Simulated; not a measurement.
# InSe, a composed functional: a self-consistent calculation at fixed positions

Program: an electronic-structure code (development build), plane waves with its own PAW datasets. The cell is a known structure type with other elements put in, then strained and with its atoms displaced. It was generated, and needn't be a real material.

## Input

Lengths are in Å, energies in eV and positions fractional. Keys for the starting density, mixing and convergence are left out.

```yaml
crystal:
  lattice:
    - [0.136474, 2.939871, 2.905186]
    - [2.911095, 0.103185, 2.938475]
    - [2.969631, 3.031696, 0.044649]
  atoms:
    - { symbol: In, position: [0.022265, 0.992917, 0.877295] }
    - { symbol: Se, position: [0.536675, 0.426358, 0.512279] }
kpoints:
  mp_grid: { grid: [6, 6, 5], shift: [0.5, 0.0, 0.0] }
magnetization:
  spin_polarized: false
scf:
  occupations: { method: fermi_dirac }
  lower_state_search: "off"
hamiltonian:
  pseudopotentials: { kind: paw }
  xc: { exchange: { slater: 0.31, pbe: 0.69 }, correlation: lda }
basis:
  ecutwfc: 420
```

## Result

- Free energy: -11062.0476 eV per cell, -5531.0238 eV per atom (its zero depends on the PAW datasets)
- Energy extrapolated to zero smearing: -11062.0316 eV per cell
- Valence electrons: 29
- k-points at the start of the run: 90
- Spin: not polarised

Electrons near each atom are the smooth valence density's integral over a sphere (radii in Å: In 1.40, Se 1.40). The spheres may overlap, only waves up to 11 Å⁻¹ are summed, and the values aren't ionic charges.

| Atom | Electrons |
|---|---|
| In 1 | 11.50 |
| Se 2 | 15.11 |

Long-wave Fourier components of the smooth valence density, as its integral over the cell times exp(-iG·r), in electrons:

| h k l | d, Å | Re | Im |
|---|---|---|---|
| 1 1 1 | 3.459 | -5.15 | 3.43 |
| 0 0 1 | 3.389 | -5.71 | 6.68 |
| 0 1 0 | 3.300 | -2.21 | -4.79 |
| 1 0 0 | 3.248 | -3.19 | 1.49 |
| 1 0 1 | 2.929 | 16.2 | 1.05 |
| 1 1 0 | 2.899 | 17.7 | 1.77 |
| 0 1 1 | 2.866 | 14.8 | 9.26 |
| 1 1 2 | 2.121 | 8.84 | 5.76 |
| 1 2 1 | 2.066 | 10.3 | 7.94 |
| 2 1 1 | 2.063 | 12.3 | 1.94 |
| 0 1 -1 | 2.058 | 10.5 | 0.80 |
| 1 0 -1 | 2.011 | 10.7 | -4.99 |
| 1 -1 0 | 1.983 | 10.5 | -5.77 |
| 2 1 2 | 1.801 | -5.81 | 4.93 |

This state isn't known to be the ground state.
